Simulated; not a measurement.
# OsCd, r2SCAN with spin-orbit coupling: a self-consistent calculation at fixed positions

Program: an electronic-structure code (development build), plane waves with its own PAW datasets. The cell is a known structure type with other elements put in, at an estimated volume. It was generated, and needn't be a real material.

## Input

Lengths are in Å, energies in eV and positions fractional. Keys for the starting density, mixing and convergence are left out.

```yaml
crystal:
  lattice:
    - [3.373168, 0.0, 0.0]
    - [0.0, 3.373168, 0.0]
    - [0.0, 0.0, 3.373168]
  atoms:
    - { symbol: Os, position: [0.0, 0.0, 0.0], spin: 2, spin_axis: [1.0, 0.0, 0.0] }
    - { symbol: Cd, position: [0.5, 0.5, 0.5] }
kpoints:
  mp_grid: { grid: [5, 5, 5], shift: [0.5, 0.5, 0.5] }
magnetization:
  noncollinear: true
  spin_orbit: true
scf:
  occupations: { method: fermi_dirac }
hamiltonian:
  pseudopotentials: { kind: paw_fr }
  xc: r2scan
basis:
  ecutwfc: 500
```

## Result

- Free energy: -19630.7403 eV per cell, -9815.3702 eV per atom (its zero depends on the PAW datasets)
- Energy extrapolated to zero smearing: -19630.7118 eV per cell
- Valence electrons: 36
- k-points at the start of the run: 18
- Spin: spinor wavefunctions
- Total spin moment of the cell: about (1.3, 0.0, 0.0) μB

Electrons near each atom are the smooth valence density's integral over a sphere (radii in Å: Os 1.40, Cd 1.40). The spheres may overlap, only waves up to 11 Å⁻¹ are summed, and the values aren't ionic charges. The spin moments are the program's own, under a smooth weight round each atom that overlaps its neighbours', so an atom can show some of a neighbour's spin and they needn't add up to the total.

| Atom | Electrons | Spin moment (x, y, z), μB |
|---|---|---|
| Os 1 | 14.43 | 0.96, 0.00, 0.00 |
| Cd 2 | 18.85 | 0.03, 0.00, 0.00 |

Long-wave Fourier components of the smooth valence density, as its integral over the cell times exp(-iG·r), in electrons:

| h k l | d, Å | Re | Im |
|---|---|---|---|
| 0 0 1 | 3.373 | -4.37 | 0.00 |
| 0 1 0 | 3.373 | -4.37 | 0.00 |
| 1 0 0 | 3.373 | -4.37 | 0.00 |
| 0 1 1 | 2.385 | 18.0 | 0.00 |
| 0 1 -1 | 2.385 | 18.0 | 0.00 |
| 1 0 1 | 2.385 | 18.0 | 0.00 |
| 1 0 -1 | 2.385 | 18.0 | 0.00 |
| 1 1 0 | 2.385 | 18.0 | 0.00 |
| 1 -1 0 | 2.385 | 18.0 | 0.00 |
| 1 1 1 | 1.948 | -4.08 | 0.00 |
| 1 1 -1 | 1.948 | -4.08 | 0.00 |
| 1 -1 1 | 1.948 | -4.08 | 0.00 |
| 1 -1 -1 | 1.948 | -4.08 | 0.00 |
| 0 0 2 | 1.687 | 10.9 | 0.00 |

This state isn't known to be the ground state.
